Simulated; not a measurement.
# SnTl2As2S6, PBE: a self-consistent calculation at fixed positions

Program: an electronic-structure code (development build), plane waves with its own PAW datasets. The cell is a slab in vacuum. It was generated, and needn't be a real material.

## Input

Lengths are in Å, energies in eV and positions fractional. Keys for the starting density, mixing and convergence are left out.

```yaml
crystal:
  lattice:
    - [9.829336, 0.0, 0.0]
    - [-2.514472, -6.498487, 0.0]
    - [0.0, 0.0, 17.4714343]
  atoms:
    - { symbol: Sn, position: [0.111006, 0.005563, 0.43203944] }
    - { symbol: Tl, position: [0.769062, 0.282971, 0.44886732] }
    - { symbol: Tl, position: [0.456405, 0.592685, 0.40436257] }
    - { symbol: As, position: [0.408978, 0.100705, 0.58274864] }
    - { symbol: As, position: [0.149789, 0.449276, 0.52137586] }
    - { symbol: S, position: [0.35786, 0.122317, 0.43770577] }
    - { symbol: S, position: [0.575644, 0.416475, 0.59761988] }
    - { symbol: S, position: [0.509442, 0.874804, 0.5699497] }
    - { symbol: S, position: [0.850396, 0.797475, 0.40238012] }
    - { symbol: S, position: [0.011037, 0.17058, 0.52663403] }
    - { symbol: S, position: [0.004766, 0.664058, 0.53738839] }
kpoints:
  mp_grid: { grid: [2, 3, 1], shift: [0.0, 0.5, 0.0] }
magnetization:
  spin_polarized: false
scf:
  occupations: { method: fermi_dirac }
hamiltonian:
  pseudopotentials: { kind: paw }
  xc: pbe
basis:
  ecutwfc: 420
efield:
  axis: 3
  dipole_correction: true
```

## Result

- Free energy: -44035.0273 eV per cell, -4003.1843 eV per atom (its zero depends on the PAW datasets)
- Energy extrapolated to zero smearing: -44034.9469 eV per cell
- Valence electrons: 106
- k-points at the start of the run: 4
- Spin: not polarised

Electrons near each atom are the smooth valence density's integral over a sphere (radii in Å: Sn 1.40, Tl 1.40, As 1.40, S 1.32). The spheres may overlap, only waves up to 11 Å⁻¹ are summed, and the values aren't ionic charges.

| Atom | Electrons |
|---|---|
| Sn 1 | 12.33 |
| Tl 2 | 11.10 |
| Tl 3 | 11.09 |
| As 4 | 14.09 |
| As 5 | 14.30 |
| S 6 | 5.31 |
| S 7 | 5.15 |
| S 8 | 5.24 |
| S 9 | 5.09 |
| S 10 | 5.69 |
| S 11 | 5.06 |

Long-wave Fourier components of the smooth valence density, as its integral over the cell times exp(-iG·r), in electrons:

| h k l | d, Å | Re | Im |
|---|---|---|---|
| 0 0 1 | 17.471 | -94.2 | -4.77 |
| 1 0 0 | 9.167 | -3.41 | -16.1 |
| 0 0 2 | 8.736 | 64.0 | 7.14 |
| 1 0 1 | 8.117 | 3.31 | 8.73 |
| 1 0 -1 | 8.117 | -3.25 | 21.7 |
| 1 -1 0 | 6.528 | 1.45 | -7.12 |
| 0 1 0 | 6.498 | 2.81 | -14.8 |
| 1 0 2 | 6.324 | 2.30 | -2.11 |
| 1 0 -2 | 6.324 | 14.3 | -22.9 |
| 1 -1 1 | 6.115 | 4.57 | -5.36 |
| 1 -1 -1 | 6.115 | -3.42 | 15.3 |
| 0 1 1 | 6.091 | 3.42 | 15.6 |
| 0 1 -1 | 6.091 | -7.44 | 13.5 |
| 0 0 3 | 5.824 | -27.6 | -6.27 |

This state isn't known to be the ground state.
